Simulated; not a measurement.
# CdSe, r2SCAN: a self-consistent calculation at fixed positions

Program: an electronic-structure code (development build), plane waves with its own PAW datasets. The cell is a known structure type with other elements put in, at an estimated volume. It was generated, and needn't be a real material.

## Input

Lengths are in Å, energies in eV and positions fractional. Keys for the starting density, mixing and convergence are left out.

```yaml
crystal:
  lattice:
    - [0.0, 3.058209, 3.058209]
    - [3.058209, 0.0, 3.058209]
    - [3.058209, 3.058209, 0.0]
  atoms:
    - { symbol: Cd, position: [0.0, 0.0, 0.0] }
    - { symbol: Se, position: [0.25, 0.25, 0.25] }
kpoints:
  mp_grid: { grid: [5, 5, 5], shift: [0.0, 0.0, 0.0] }
magnetization:
  spin_polarized: false
scf:
  occupations: { method: fermi_dirac }
  lower_state_search: "off"
hamiltonian:
  pseudopotentials: { kind: paw }
  xc: r2scan
basis:
  ecutwfc: 500
```

## Result

- Free energy: -13747.8253 eV per cell, -6873.9126 eV per atom (its zero depends on the PAW datasets)
- Energy extrapolated to zero smearing: -13747.8252 eV per cell
- Valence electrons: 36
- k-points at the start of the run: 10
- Spin: not polarised

Electrons near each atom are the smooth valence density's integral over a sphere (radii in Å: Cd 1.40, Se 1.40). The spheres may overlap, only waves up to 11 Å⁻¹ are summed, and the values aren't ionic charges.

| Atom | Electrons |
|---|---|
| Cd 1 | 18.73 |
| Se 2 | 15.08 |

Long-wave Fourier components of the smooth valence density, as its integral over the cell times exp(-iG·r), in electrons:

| h k l | d, Å | Re | Im |
|---|---|---|---|
| 0 0 1 | 3.531 | 14.8 | -12.0 |
| 0 1 0 | 3.531 | 14.8 | -12.0 |
| 1 0 0 | 3.531 | 14.8 | -12.0 |
| 1 1 1 | 3.531 | 14.8 | 12.0 |
| 0 1 1 | 3.058 | 2.59 | 0.00 |
| 1 0 1 | 3.058 | 2.59 | 0.00 |
| 1 1 0 | 3.058 | 2.59 | 0.00 |
| 0 1 -1 | 2.163 | 18.5 | 0.00 |
| 1 0 -1 | 2.163 | 18.5 | 0.00 |
| 1 1 2 | 2.163 | 18.5 | 0.00 |
| 1 -1 0 | 2.163 | 18.5 | 0.00 |
| 1 2 1 | 2.163 | 18.5 | 0.00 |
| 2 1 1 | 2.163 | 18.5 | 0.00 |
| 0 1 2 | 1.844 | 8.33 | 7.09 |

This state isn't known to be the ground state.
